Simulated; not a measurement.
# Cl6Sc2Cs2, r2SCAN: a self-consistent calculation at fixed positions

Program: an electronic-structure code (development build), plane waves with its own PAW datasets. The cell is strained, with displaced atoms. It was generated, and needn't be a real material.

## Input

Lengths are in Å, energies in eV and positions fractional. Keys for the starting density, mixing and convergence are left out.

```yaml
crystal:
  lattice:
    - [7.571713, 0.118864, 0.113609]
    - [-3.682917, 6.063597, -0.045946]
    - [0.093438, 0.010312, 6.023069]
  atoms:
    - { symbol: Cl, position: [0.165461, 0.837236, 0.252707] }
    - { symbol: Cl, position: [0.323968, 0.167, 0.745038] }
    - { symbol: Cl, position: [0.171546, 0.327513, 0.256211] }
    - { symbol: Cl, position: [0.838772, 0.162414, 0.747426] }
    - { symbol: Cl, position: [0.673089, 0.842318, 0.252119] }
    - { symbol: Cl, position: [0.8414, 0.683319, 0.745325] }
    - { symbol: Sc, position: [0.999731, 0.003737, 0.999406] }
    - { symbol: Sc, position: [0.000387, 0.999357, 0.504425] }
    - { symbol: Cs, position: [0.338064, 0.662975, 0.745331] }
    - { symbol: Cs, position: [0.677574, 0.340315, 0.253361] }
kpoints:
  mp_grid: { grid: [3, 3, 3], shift: [0.5, 0.5, 0.0] }
magnetization:
  spin_polarized: false
scf:
  occupations: { method: gaussian, width: 0.243 }
  lower_state_search: "off"
hamiltonian:
  pseudopotentials: { kind: paw }
  xc: r2scan
basis:
  ecutwfc: 500
```

## Result

- Free energy: -22176.9568 eV per cell, -2217.6957 eV per atom (its zero depends on the PAW datasets)
- Energy extrapolated to zero smearing: -22176.9319 eV per cell
- Valence electrons: 82
- k-points at the start of the run: 14
- Spin: not polarised

Electrons near each atom are the smooth valence density's integral over a sphere (radii in Å: Cl 1.28, Sc 1.40, Cs 1.40). The spheres may overlap, only waves up to 11 Å⁻¹ are summed, and the values aren't ionic charges.

| Atom | Electrons |
|---|---|
| Cl 1 | 6.28 |
| Cl 2 | 6.28 |
| Cl 3 | 6.30 |
| Cl 4 | 6.30 |
| Cl 5 | 6.27 |
| Cl 6 | 6.33 |
| Sc 7 | 9.70 |
| Sc 8 | 9.77 |
| Cs 9 | 6.68 |
| Cs 10 | 6.68 |

Long-wave Fourier components of the smooth valence density, as its integral over the cell times exp(-iG·r), in electrons:

| h k l | d, Å | Re | Im |
|---|---|---|---|
| 1 0 0 | 6.531 | 19.3 | -0.09 |
| 1 -1 0 | 6.345 | 19.6 | 0.71 |
| 0 1 0 | 6.121 | 18.9 | -0.10 |
| 0 0 1 | 6.021 | -1.21 | 0.27 |
| 1 0 1 | 4.489 | 0.51 | 0.59 |
| 1 -1 1 | 4.421 | -0.86 | 1.29 |
| 1 0 -1 | 4.367 | -0.51 | -0.18 |
| 1 -1 -1 | 4.316 | 0.55 | -0.77 |
| 0 1 1 | 4.298 | -0.25 | 0.28 |
| 0 1 -1 | 4.286 | 0.40 | -0.56 |
| 2 -1 0 | 3.783 | 14.6 | -1.25 |
| 1 1 0 | 3.641 | 14.2 | 0.10 |
| 1 -2 0 | 3.544 | 13.9 | 0.54 |
| 2 0 0 | 3.266 | -2.02 | 0.67 |

This state isn't known to be the ground state.
